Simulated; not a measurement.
# Tl4Hg4Fe3Pd, r2SCAN: a self-consistent calculation at fixed positions

Program: an electronic-structure code (development build), plane waves with its own PAW datasets. The cell is a stack of two films. It was generated, and needn't be a real material.

## Input

Lengths are in Å, energies in eV and positions fractional. Keys for the starting density, mixing and convergence are left out.

```yaml
crystal:
  lattice:
    - [3.678924, -0.077023, 0.005023]
    - [-0.077023, 3.758623, -0.049666]
    - [0.025583, -0.252945, 18.634289]
  atoms:
    - { symbol: Tl, position: [0.230927, 0.933578, 0.04486] }
    - { symbol: Tl, position: [0.238101, 0.022137, 0.240658] }
    - { symbol: Tl, position: [0.220415, 0.953044, 0.423973] }
    - { symbol: Tl, position: [0.260585, 0.942053, 0.618106] }
    - { symbol: Hg, position: [0.733594, 0.487141, 0.135967] }
    - { symbol: Hg, position: [0.685593, 0.46851, 0.326257] }
    - { symbol: Hg, position: [0.705539, 0.430444, 0.516643] }
    - { symbol: Hg, position: [0.736041, 0.473435, 0.705977] }
    - { symbol: Fe, position: [0.176224, 0.061841, 0.820715] }
    - { symbol: Fe, position: [0.164477, 0.557743, 0.921511] }
    - { symbol: Fe, position: [0.709701, 0.619179, 0.821413] }
    - { symbol: Pd, position: [0.673139, 0.056281, 0.925228] }
kpoints:
  mp_grid: { grid: [5, 5, 1], shift: [0.5, 0.0, 0.0] }
magnetization:
  spin_polarized: false
scf:
  occupations: { method: fermi_dirac }
  lower_state_search: "off"
hamiltonian:
  pseudopotentials: { kind: paw }
  xc: r2scan
basis:
  ecutwfc: 500
```

## Result

- Free energy: -121581.2788 eV per cell, -10131.7732 eV per atom (its zero depends on the PAW datasets)
- Energy extrapolated to zero smearing: -121581.0423 eV per cell
- Valence electrons: 198
- k-points at the start of the run: 13
- Spin: not polarised

Electrons near each atom are the smooth valence density's integral over a sphere (radii in Å: Tl 1.40, Hg 1.40, Fe 1.40, Pd 1.40). The spheres may overlap, only waves up to 11 Å⁻¹ are summed, and the values aren't ionic charges.

| Atom | Electrons |
|---|---|
| Tl 1 | 11.33 |
| Tl 2 | 11.32 |
| Tl 3 | 11.31 |
| Tl 4 | 11.29 |
| Hg 5 | 18.59 |
| Hg 6 | 18.66 |
| Hg 7 | 18.61 |
| Hg 8 | 18.78 |
| Fe 9 | 15.44 |
| Fe 10 | 15.57 |
| Fe 11 | 15.95 |
| Pd 12 | 17.40 |

Long-wave Fourier components of the smooth valence density, as its integral over the cell times exp(-iG·r), in electrons:

| h k l | d, Å | Re | Im |
|---|---|---|---|
| 0 0 1 | 18.629 | 14.6 | 19.3 |
| 0 0 2 | 9.315 | -5.54 | 23.5 |
| 0 0 3 | 6.210 | -15.1 | 10.4 |
| 0 0 4 | 4.657 | -14.0 | -2.00 |
| 0 1 0 | 3.755 | -21.3 | -1.14 |
| 0 0 5 | 3.726 | -25.3 | 9.10 |
| 0 1 -1 | 3.700 | 15.9 | 5.82 |
| 1 0 0 | 3.677 | -7.05 | 24.8 |
| 0 1 1 | 3.662 | 5.64 | 9.52 |
| 1 0 1 | 3.608 | 4.76 | -2.95 |
| 1 0 -1 | 3.606 | 9.56 | -13.0 |
| 0 1 -2 | 3.515 | 13.6 | -7.65 |
| 0 1 2 | 3.451 | 9.86 | 9.12 |
| 1 0 2 | 3.422 | 5.49 | -9.65 |

This state isn't known to be the ground state.
